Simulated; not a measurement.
# Au4Ba2, PBE: a self-consistent calculation at fixed positions

Program: an electronic-structure code (development build), plane waves with its own PAW datasets. The cell is a known structure type with other elements put in, then strained and with its atoms displaced. It was generated, and needn't be a real material.

## Input

Lengths are in Å, energies in eV and positions fractional. Keys for the starting density, mixing and convergence are left out.

```yaml
crystal:
  lattice:
    - [-2.288405, 4.131555, 4.205305]
    - [4.699197, 0.042453, 0.03129]
    - [2.357445, 4.0211, -4.059452]
  atoms:
    - { symbol: Au, position: [0.892519, 0.353688, 0.206789] }
    - { symbol: Au, position: [0.283681, 0.335344, 0.615191] }
    - { symbol: Au, position: [0.117333, 0.670027, 0.76219] }
    - { symbol: Au, position: [0.718684, 0.661293, 0.367316] }
    - { symbol: Ba, position: [0.31044, 0.086886, 0.182311] }
    - { symbol: Ba, position: [0.692749, 0.967509, 0.817641] }
kpoints:
  mp_grid: { grid: [3, 5, 3], shift: [0.5, 0.0, 0.5] }
magnetization:
  spin_polarized: false
scf:
  occupations: { method: fermi_dirac, width: 0.1229 }
  lower_state_search: "off"
hamiltonian:
  pseudopotentials: { kind: paw }
  xc: pbe
basis:
  ecutwfc: 420
```

## Result

- Free energy: -64500.2852 eV per cell, -10750.0475 eV per atom (its zero depends on the PAW datasets)
- Energy extrapolated to zero smearing: -64500.2235 eV per cell
- Valence electrons: 96
- k-points at the start of the run: 23
- Spin: not polarised

Electrons near each atom are the smooth valence density's integral over a sphere (radii in Å: Au 1.40, Ba 1.40). The spheres may overlap, only waves up to 11 Å⁻¹ are summed, and the values aren't ionic charges.

| Atom | Electrons |
|---|---|
| Au 1 | 17.87 |
| Au 2 | 17.88 |
| Au 3 | 17.88 |
| Au 4 | 17.87 |
| Ba 5 | 7.38 |
| Ba 6 | 7.38 |

Long-wave Fourier components of the smooth valence density, as its integral over the cell times exp(-iG·r), in electrons:

| h k l | d, Å | Re | Im |
|---|---|---|---|
| 1 0 0 | 5.919 | 13.4 | -0.68 |
| 0 0 1 | 5.709 | -12.0 | -0.74 |
| 1 0 -1 | 4.146 | -23.0 | 2.82 |
| 0 1 0 | 4.110 | -21.2 | -0.68 |
| 0 1 1 | 4.101 | 1.93 | 1.14 |
| 1 0 1 | 4.074 | 36.0 | 2.75 |
| 1 -1 -1 | 4.066 | -15.9 | 3.18 |
| 1 -1 0 | 4.040 | -0.41 | -1.68 |
| 2 0 0 | 2.960 | -22.5 | 0.19 |
| 1 1 0 | 2.959 | -18.3 | 0.43 |
| 1 1 1 | 2.942 | -27.3 | 1.34 |
| 2 -1 -1 | 2.904 | -17.0 | 0.30 |
| 0 1 -1 | 2.883 | 15.5 | -3.36 |
| 2 -1 0 | 2.882 | -23.4 | -1.21 |

This state isn't known to be the ground state.
